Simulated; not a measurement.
# Al2S8P2, r2SCAN: a self-consistent calculation at fixed positions

Program: an electronic-structure code (development build), plane waves with its own PAW datasets. The cell is a slab in vacuum. It was generated, and needn't be a real material.

## Input

Lengths are in Å, energies in eV and positions fractional. Keys for the starting density, mixing and convergence are left out.

```yaml
crystal:
  lattice:
    - [9.066597, 0.0, 0.0]
    - [0.106159, -5.71632, 0.0]
    - [0.0, 0.0, 18.033908]
  atoms:
    - { symbol: Al, position: [0.503666, 0.987619, 0.114972] }
    - { symbol: S, position: [0.1158, 0.240722, 0.029479] }
    - { symbol: S, position: [0.143843, 0.751579, 0.215878] }
    - { symbol: S, position: [0.858936, 0.713066, 0.03787] }
    - { symbol: S, position: [0.867753, 0.25848, 0.215933] }
    - { symbol: Al, position: [0.023963, 0.039652, 0.283858] }
    - { symbol: S, position: [0.609414, 0.817854, 0.186277] }
    - { symbol: S, position: [0.610652, 0.202048, 0.046684] }
    - { symbol: S, position: [0.356489, 0.205042, 0.203366] }
    - { symbol: S, position: [0.36898, 0.771488, 0.049263] }
    - { symbol: P, position: [0.024976, 0.521005, 0.27804] }
    - { symbol: P, position: [0.502746, 0.036672, 0.275775] }
kpoints:
  mp_grid: { grid: [2, 3, 1], shift: [0.5, 0.5, 0.0] }
magnetization:
  spin_polarized: false
scf:
  occupations: { method: fermi_dirac }
  lower_state_search: "off"
hamiltonian:
  pseudopotentials: { kind: paw }
  xc: r2scan
basis:
  ecutwfc: 500
```

## Result

- Free energy: -9835.8775 eV per cell, -819.6565 eV per atom (its zero depends on the PAW datasets)
- Energy extrapolated to zero smearing: -9835.6331 eV per cell
- Valence electrons: 64
- k-points at the start of the run: 3
- Spin: not polarised

Electrons near each atom are the smooth valence density's integral over a sphere (radii in Å: Al 1.40, S 1.32, P 1.39). The spheres may overlap, only waves up to 11 Å⁻¹ are summed, and the values aren't ionic charges.

| Atom | Electrons |
|---|---|
| Al 1 | 3.59 |
| S 2 | 4.68 |
| S 3 | 5.39 |
| S 4 | 4.68 |
| S 5 | 5.20 |
| Al 6 | 1.95 |
| S 7 | 5.53 |
| S 8 | 5.16 |
| S 9 | 5.35 |
| S 10 | 5.07 |
| P 11 | 4.48 |
| P 12 | 4.37 |

Long-wave Fourier components of the smooth valence density, as the integral over the cell of the density times exp(-iG·r), in electrons:

| h k l | d, Å | Re | Im |
|---|---|---|---|
| 0 0 1 | 18.034 | 29.3 | -42.5 |
| 1 0 0 | 9.065 | -1.06 | -1.84 |
| 0 0 2 | 9.017 | -9.44 | -20.8 |
| 1 0 1 | 8.099 | -5.42 | 0.73 |
| 1 0 -1 | 8.099 | -1.72 | -0.02 |
| 1 0 2 | 6.393 | -1.69 | 8.03 |
| 1 0 -2 | 6.393 | -2.90 | -3.96 |
| 0 0 3 | 6.011 | 3.26 | 5.85 |
| 0 1 0 | 5.716 | 7.60 | -0.83 |
| 0 1 1 | 5.449 | 2.73 | -5.13 |
| 0 1 -1 | 5.449 | 4.12 | 6.29 |
| 1 0 3 | 5.010 | 6.92 | 5.22 |
| 1 0 -3 | 5.010 | 2.45 | -5.84 |
| 1 1 0 | 4.876 | -10.0 | -0.50 |

This state isn't known to be the ground state.
